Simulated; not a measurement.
# SiTe2, HSE06 with spin-orbit coupling: a self-consistent calculation at fixed positions

Program: an electronic-structure code (development build), plane waves with its own PAW datasets. The cell is strained, with displaced atoms. It was generated, and needn't be a real material.

## Input

Lengths are in Å, energies in eV and positions fractional. Keys for the starting density, mixing and convergence are left out.

```yaml
crystal:
  lattice:
    - [4.338105, 0.081726, -0.110918]
    - [-2.098276, 3.531902, 0.015863]
    - [-0.173892, -0.07168, 6.815465]
  atoms:
    - { symbol: Si, position: [0.956817, 0.023878, 0.96821] }
    - { symbol: Te, position: [0.29495, 0.647734, 0.241836] }
    - { symbol: Te, position: [0.779392, 0.433959, 0.781505] }
kpoints:
  mp_grid: { grid: [3, 3, 2], shift: [0, 0, 0] }
magnetization:
  noncollinear: true
  spin_orbit: true
scf:
  occupations: { method: fermi_dirac, width: 0.0458 }
hamiltonian:
  pseudopotentials: { kind: paw_fr }
  xc: hse06
basis:
  ecutwfc: 420
```

## Result

The hybrid ran on the mesh above. Its free energy and density were then corrected to a 5×5×3 mesh, by adding the change that a PBE run showed between the two meshes.

- Free energy: -14599.2514 eV per cell, -4866.4171 eV per atom (its zero depends on the PAW datasets)
- Valence electrons: 36
- k-points at the start of the run: 10
- Spin: spinor wavefunctions, with every site's spin moment under 0.01 μB

Electrons near each atom are the smooth valence density's integral over a sphere (radii in Å: Si 1.40, Te 1.40). The spheres may overlap, only waves up to 11 Å⁻¹ are summed, and the values aren't ionic charges.

| Atom | Electrons |
|---|---|
| Si 1 | 3.06 |
| Te 2 | 13.93 |
| Te 3 | 14.17 |

Long-wave Fourier components of the smooth valence density, as its integral over the cell times exp(-iG·r), in electrons:

| h k l | d, Å | Re | Im |
|---|---|---|---|
| 0 0 1 | 6.808 | 6.47 | 0.29 |
| 1 0 0 | 3.767 | 0.52 | 0.70 |
| 1 -1 0 | 3.643 | -11.3 | 0.33 |
| 0 1 0 | 3.570 | -14.9 | 4.06 |
| 0 0 2 | 3.404 | -18.5 | 3.40 |
| 1 0 -1 | 3.375 | 21.2 | -3.12 |
| 1 -1 -1 | 3.256 | -16.5 | -1.37 |
| 1 0 1 | 3.223 | -17.8 | 6.51 |
| 0 1 -1 | 3.188 | -12.8 | 2.19 |
| 1 -1 1 | 3.170 | 15.3 | -0.10 |
| 0 1 1 | 3.136 | 10.7 | -3.25 |
| 1 0 -2 | 2.597 | 5.36 | -0.51 |
| 1 -1 -2 | 2.528 | 6.17 | 1.01 |
| 0 1 -2 | 2.489 | 9.76 | -1.27 |

This state isn't known to be the ground state.
